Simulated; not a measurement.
# Au4C6, a composed functional: a self-consistent calculation at fixed positions

Program: an electronic-structure code (development build), plane waves with its own PAW datasets. The cell is a known structure type with other elements put in, at an estimated volume. It was generated, and needn't be a real material.

## Input

Lengths are in Å, energies in eV and positions fractional. Keys for the starting density, mixing and convergence are left out.

```yaml
crystal:
  lattice:
    - [5.164845, 0.0, 0.0]
    - [2.582422, -6.359815, 0.0]
    - [1.298981, 0.0, -3.907152]
  atoms:
    - { symbol: Au, position: [0.1086, 0.7828, 0.0] }
    - { symbol: Au, position: [0.8914, 0.2172, 0.0] }
    - { symbol: Au, position: [0.5, 0.5, 0.5] }
    - { symbol: Au, position: [0.0, 0.5, 0.5] }
    - { symbol: C, position: [0.6848, 0.0, 0.526] }
    - { symbol: C, position: [0.3152, 0.0, 0.474] }
    - { symbol: C, position: [0.5526, 0.2422, 0.8188] }
    - { symbol: C, position: [0.2052, 0.2422, 0.1812] }
    - { symbol: C, position: [0.4474, 0.7578, 0.1812] }
    - { symbol: C, position: [0.7948, 0.7578, 0.8188] }
kpoints:
  mp_grid: { grid: [4, 3, 5], shift: [0.5, 0.5, 0.5] }
magnetization:
  spin_polarized: false
scf:
  occupations: { method: fermi_dirac, width: 0.0696 }
  lower_state_search: "off"
hamiltonian:
  pseudopotentials: { kind: paw }
  xc: { exchange: rpbe, correlation: lyp }
basis:
  ecutwfc: 420
```

## Result

- Free energy: -54090.7886 eV per cell, -5409.0789 eV per atom (its zero depends on the PAW datasets)
- Energy extrapolated to zero smearing: -54090.7366 eV per cell
- Valence electrons: 100
- k-points at the start of the run: 30
- Spin: not polarised

Electrons near each atom are the smooth valence density's integral over a sphere (radii in Å: Au 1.40, C 1.06). The spheres may overlap, only waves up to 11 Å⁻¹ are summed, and the values aren't ionic charges.

| Atom | Electrons |
|---|---|
| Au 1 | 18.10 |
| Au 2 | 18.10 |
| Au 3 | 18.25 |
| Au 4 | 18.25 |
| C 5 | 3.30 |
| C 6 | 3.30 |
| C 7 | 3.65 |
| C 8 | 3.65 |
| C 9 | 3.65 |
| C 10 | 3.65 |

Long-wave Fourier components of the smooth valence density, as its integral over the cell times exp(-iG·r), in electrons:

| h k l | d, Å | Re | Im |
|---|---|---|---|
| 0 1 0 | 6.360 | -19.1 | 0.00 |
| 1 0 0 | 4.573 | 16.8 | 0.00 |
| 1 1 0 | 4.573 | 16.8 | 0.00 |
| 0 0 1 | 3.907 | -0.75 | 0.00 |
| 1 0 1 | 3.527 | 14.1 | 0.00 |
| 1 1 1 | 3.527 | 14.1 | 0.00 |
| 0 1 1 | 3.329 | 25.8 | 0.00 |
| 0 1 -1 | 3.329 | 25.8 | 0.00 |
| 1 2 0 | 3.207 | -10.3 | 0.00 |
| 1 -1 0 | 3.207 | -10.3 | 0.00 |
| 0 2 0 | 3.180 | -2.84 | 0.00 |
| 1 2 1 | 2.776 | -3.55 | 0.00 |
| 1 -1 1 | 2.776 | -3.55 | 0.00 |
| 1 0 -1 | 2.615 | 21.2 | 0.00 |

This state isn't known to be the ground state.
